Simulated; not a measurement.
# YbRe2V2, r2SCAN +U: a self-consistent calculation at fixed positions

Program: an electronic-structure code (development build), plane waves with its own PAW datasets. The cell is a known structure type with other elements put in, at an estimated volume. It was generated, and needn't be a real material.

## Input

Lengths are in Å, energies in eV and positions fractional. Keys for the starting density, mixing and convergence are left out.

```yaml
crystal:
  lattice:
    - [0.0, 4.09214724, 0.0]
    - [4.09214724, 0.0, 0.0]
    - [2.04607313, 2.04607313, -4.77644795]
  atoms:
    - { symbol: Yb, position: [0.0, 0.0, 0.0], spin: 1.0 }
    - { symbol: Re, position: [0.375, 0.375, 0.25], spin: -2.0 }
    - { symbol: Re, position: [0.625, 0.625, 0.75], spin: 2.0 }
    - { symbol: V, position: [0.75, 0.25, 0.5], spin: -2.0 }
    - { symbol: V, position: [0.25, 0.75, 0.5], spin: 2.0 }
kpoints:
  mp_grid: { grid: [5, 5, 4], shift: [0.0, 0.0, 0.0] }
magnetization:
  spin_polarized: true
scf:
  occupations: { method: methfessel_paxton, width: 0.0125 }
hamiltonian:
  pseudopotentials: { kind: paw }
  xc: r2scan
  hubbard:
    projectors: all-electron-ortho-atomic
    sites:
      - { species: V, l: d, u: 4.0, j: 0.75 }
      - { species: Yb, l: f, u: 4.49, j: 0.71 }
basis:
  ecutwfc: 500
```

## Result

- Free energy: -41392.8507 eV per cell, -8278.5701 eV per atom (its zero depends on the PAW datasets)
- Energy extrapolated to zero smearing: -41392.8507 eV per cell
- Valence electrons: 80
- k-points at the start of the run: 51
- Spin: collinear
- Total spin moment of the cell: about 0.4 μB

Electrons near each atom are the smooth valence density's integral over a sphere (radii in Å: Yb 1.40, Re 1.40, V 1.40). The spheres may overlap, only waves up to 11 Å⁻¹ are summed, and the values aren't ionic charges. The spin moments are the program's own, from other spheres that don't overlap.

| Atom | Electrons | Spin moment, μB |
|---|---|---|
| Yb 1 | 22.13 | 0.47 |
| Re 2 | 14.36 | 0.00 |
| Re 3 | 14.36 | 0.00 |
| V 4 | 13.06 | -1.75 |
| V 5 | 13.05 | 1.73 |

Long-wave Fourier components of the smooth valence density, as its integral over the cell times exp(-iG·r), in electrons:

| h k l | d, Å | Re | Im |
|---|---|---|---|
| 0 0 1 | 4.776 | -1.23 | 0.00 |
| 0 1 0 | 3.762 | 4.05 | -0.01 |
| 0 1 1 | 3.762 | 4.05 | 0.01 |
| 1 0 0 | 3.762 | 4.05 | 0.01 |
| 1 0 1 | 3.762 | 4.05 | -0.01 |
| 1 1 1 | 2.894 | 15.7 | 0.00 |
| 1 -1 0 | 2.894 | 15.7 | 0.00 |
| 0 1 -1 | 2.513 | 24.1 | -0.01 |
| 1 0 -1 | 2.513 | 24.1 | 0.01 |
| 0 1 2 | 2.513 | 24.1 | 0.01 |
| 1 0 2 | 2.513 | 24.1 | -0.01 |
| 1 1 0 | 2.475 | 28.7 | 0.00 |
| 1 -1 1 | 2.475 | 28.7 | 0.00 |
| 1 -1 -1 | 2.475 | 28.7 | 0.00 |

This state isn't known to be the ground state.
